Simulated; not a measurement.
# Ru, PBE: a self-consistent calculation at fixed positions

Program: an electronic-structure code (development build), plane waves with its own PAW datasets. The cell is a known structure type with other elements put in, at an estimated volume. It was generated, and needn't be a real material.

## Input

Lengths are in Å, energies in eV and positions fractional. Keys for the starting density, mixing and convergence are left out.

```yaml
crystal:
  lattice:
    - [-3.450665, 3.450665, 3.450665]
    - [3.450665, -3.450665, 3.450665]
    - [3.450665, 3.450665, -3.450665]
  atoms:
    - { symbol: Ru, position: [0.0, 0.0, 0.0] }
kpoints:
  mp_grid: { grid: [4, 4, 4], shift: [0.5, 0.5, 0.5] }
magnetization:
  spin_polarized: false
scf:
  occupations: { method: fermi_dirac }
  lower_state_search: "off"
hamiltonian:
  pseudopotentials: { kind: paw }
  xc: pbe
basis:
  ecutwfc: 420
```

## Result

- Free energy: -5870.5847 eV per cell, -5870.5847 eV per atom (its zero depends on the PAW datasets)
- Energy extrapolated to zero smearing: -5870.2894 eV per cell
- Valence electrons: 16
- k-points at the start of the run: 6
- Spin: not polarised

Electrons near each atom are the smooth valence density's integral over a sphere (radii in Å: Ru 1.40). The spheres may overlap, only waves up to 11 Å⁻¹ are summed, and the values aren't ionic charges.

| Atom | Electrons |
|---|---|
| Ru 1 | 14.56 |

Long-wave Fourier components of the smooth valence density, as its integral over the cell times exp(-iG·r), in electrons:

| h k l | d, Å | Re | Im |
|---|---|---|---|
| 0 1 -1 | 4.880 | 13.0 | 0.00 |
| 1 0 0 | 4.880 | 13.0 | 0.00 |
| 0 0 1 | 4.880 | 13.0 | 0.00 |
| 0 1 0 | 4.880 | 13.0 | 0.00 |
| 1 0 -1 | 4.880 | 13.0 | 0.00 |
| 1 -1 0 | 4.880 | 13.0 | 0.00 |
| 1 1 -1 | 3.451 | 10.9 | 0.00 |
| 1 -1 1 | 3.451 | 10.9 | 0.00 |
| 1 -1 -1 | 3.451 | 10.9 | 0.00 |
| 0 1 1 | 2.817 | 9.24 | 0.00 |
| 0 1 -2 | 2.817 | 9.24 | 0.00 |
| 0 2 -1 | 2.817 | 9.24 | 0.00 |
| 1 0 1 | 2.817 | 9.24 | 0.00 |
| 1 0 -2 | 2.817 | 9.24 | 0.00 |

This state isn't known to be the ground state.
